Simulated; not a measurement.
# CMn3NOsO2H2, r2SCAN: a self-consistent calculation at fixed positions

Program: an electronic-structure code (development build), plane waves with its own PAW datasets. The cell is a stack of two films. It was generated, and needn't be a real material.

## Input

Lengths are in Å, energies in eV and positions fractional. Keys for the starting density, mixing and convergence are left out.

```yaml
crystal:
  lattice:
    - [3.462391, 0.004819, 0.037932]
    - [-0.006735, -4.895884, 0.016258]
    - [0.066231, -0.020314, 6.051124]
  atoms:
    - { symbol: C, position: [0.653903, 0.929674, 0.128115] }
    - { symbol: Mn, position: [0.156953, 0.159284, 0.368285], spin: 4.5 }
    - { symbol: Mn, position: [0.653785, 0.407716, 0.123591], spin: 4.5 }
    - { symbol: Mn, position: [0.162032, 0.67948, 0.377307], spin: 4.5 }
    - { symbol: "N", position: [0.170421, 0.414403, 0.130688] }
    - { symbol: Os, position: [0.912683, 0.794907, 0.641652], spin: 2.0 }
    - { symbol: O, position: [0.434814, 0.033918, 0.749822] }
    - { symbol: O, position: [0.920088, 0.560226, 0.877126] }
    - { symbol: H, position: [0.429935, 0.229386, 0.75041] }
    - { symbol: H, position: [0.912167, 0.344739, 0.898287] }
kpoints:
  mp_grid: { grid: [5, 4, 3], shift: [0.0, 0.5, 0.0] }
magnetization:
  spin_polarized: true
scf:
  occupations: { method: fermi_dirac }
hamiltonian:
  pseudopotentials: { kind: paw }
  xc: r2scan
basis:
  ecutwfc: 500
```

## Result

- Free energy: -24901.5748 eV per cell, -2490.1575 eV per atom (its zero depends on the PAW datasets)
- Energy extrapolated to zero smearing: -24901.5042 eV per cell
- Valence electrons: 84
- k-points at the start of the run: 30
- Spin: collinear
- Total spin moment of the cell: about 5.7 μB

Electrons near each atom are the smooth valence density's integral over a sphere (radii in Å: C 1.06, Mn 1.40, N 1.02, Os 1.40, O 0.95, H 0.66). The spheres may overlap, only waves up to 11 Å⁻¹ are summed, and the values aren't ionic charges. The spin moments are the program's own, from other spheres that don't overlap.

| Atom | Electrons | Spin moment, μB |
|---|---|---|
| C 1 | 3.22 | -0.50 |
| Mn 2 | 14.73 | 3.07 |
| Mn 3 | 16.22 | 1.82 |
| Mn 4 | 16.04 | 0.06 |
| N 5 | 5.35 | -0.16 |
| Os 6 | 15.76 | 0.18 |
| O 7 | 5.85 | 0.03 |
| O 8 | 5.99 | 0.01 |
| H 9 | 1.08 | 0.00 |
| H 10 | 0.91 | 0.00 |

Long-wave Fourier components of the smooth valence density, as its integral over the cell times exp(-iG·r), in electrons:

| h k l | d, Å | Re | Im |
|---|---|---|---|
| 0 0 1 | 6.050 | -7.70 | -13.3 |
| 0 1 0 | 4.896 | -6.58 | 4.68 |
| 0 1 1 | 3.818 | -26.1 | -1.79 |
| 0 1 -1 | 3.793 | -1.18 | -22.1 |
| 1 0 0 | 3.462 | 14.6 | -5.08 |
| 1 0 1 | 3.033 | -24.4 | 16.6 |
| 0 0 2 | 3.025 | -7.02 | 0.71 |
| 1 0 -1 | 2.977 | -2.93 | 16.0 |
| 1 -1 0 | 2.830 | -0.20 | -17.5 |
| 1 1 0 | 2.823 | -4.74 | 4.94 |
| 0 1 2 | 2.581 | -5.53 | 4.65 |
| 1 1 1 | 2.580 | -5.58 | -18.4 |
| 1 -1 1 | 2.578 | -0.25 | -2.68 |
| 0 1 -2 | 2.566 | -4.64 | -2.88 |

This state isn't known to be the ground state.
